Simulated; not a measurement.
# Yb2S6Pr2, a composed functional: a self-consistent calculation at fixed positions

Program: an electronic-structure code (development build), plane waves with its own PAW datasets. The cell is a known structure type with other elements put in, at an estimated volume. It was generated, and needn't be a real material.

## Input

Lengths are in Å, energies in eV and positions fractional. Keys for the starting density, mixing and convergence are left out.

```yaml
crystal:
  lattice:
    - [3.863877, 0.0, 0.0]
    - [1.931938, -6.219544, 0.0]
    - [0.0, 0.0, -9.368705]
  atoms:
    - { symbol: Yb, position: [0.0, 0.0, 0.0] }
    - { symbol: Yb, position: [0.0, 0.0, 0.5] }
    - { symbol: S, position: [0.3585, 0.283, 0.9389] }
    - { symbol: S, position: [0.6415, 0.717, 0.4389] }
    - { symbol: S, position: [0.6415, 0.717, 0.0611] }
    - { symbol: S, position: [0.3585, 0.283, 0.5611] }
    - { symbol: S, position: [0.0835, 0.833, 0.75] }
    - { symbol: S, position: [0.9165, 0.167, 0.25] }
    - { symbol: Pr, position: [0.74651, 0.50698, 0.75] }
    - { symbol: Pr, position: [0.25349, 0.49302, 0.25] }
kpoints:
  mp_grid: { grid: [5, 3, 2], shift: [0.5, 0.5, 0.5] }
magnetization:
  spin_polarized: false
scf:
  occupations: { method: fermi_dirac }
  lower_state_search: standard
hamiltonian:
  pseudopotentials: { kind: paw }
  xc: { exchange: r2scan, correlation: pbe }
basis:
  ecutwfc: 500
```

## Result

- Free energy: -46958.2934 eV per cell, -4695.8293 eV per atom (its zero depends on the PAW datasets)
- Energy extrapolated to zero smearing: -46957.8644 eV per cell
- Valence electrons: 110
- k-points at the start of the run: 8
- Spin: not polarised

Electrons near each atom are the smooth valence density's integral over a sphere (radii in Å: Yb 1.40, S 1.32, Pr 1.40). The spheres may overlap, only waves up to 11 Å⁻¹ are summed, and the values aren't ionic charges.

| Atom | Electrons |
|---|---|
| Yb 1 | 22.12 |
| Yb 2 | 22.12 |
| S 3 | 5.43 |
| S 4 | 5.43 |
| S 5 | 5.43 |
| S 6 | 5.43 |
| S 7 | 5.53 |
| S 8 | 5.53 |
| Pr 9 | 10.24 |
| Pr 10 | 10.24 |

Long-wave Fourier components of the smooth valence density, as its integral over the cell times exp(-iG·r), in electrons:

| h k l | d, Å | Re | Im |
|---|---|---|---|
| 0 1 0 | 6.220 | 23.4 | 0.00 |
| 0 1 1 | 5.182 | -2.12 | 0.00 |
| 0 1 -1 | 5.182 | 2.12 | 0.00 |
| 0 0 2 | 4.684 | 26.3 | 0.00 |
| 0 1 2 | 3.742 | 45.2 | 0.00 |
| 0 1 -2 | 3.742 | 45.2 | 0.00 |
| 1 1 0 | 3.690 | 33.2 | 0.00 |
| 1 0 0 | 3.690 | 33.2 | 0.00 |
| 1 0 1 | 3.433 | -5.84 | 0.00 |
| 1 0 -1 | 3.433 | 5.84 | 0.00 |
| 1 1 1 | 3.433 | 5.84 | 0.00 |
| 1 1 -1 | 3.433 | -5.84 | 0.00 |
| 0 2 0 | 3.110 | 31.7 | 0.00 |
| 0 2 1 | 2.951 | -5.11 | 0.00 |

This state isn't known to be the ground state.
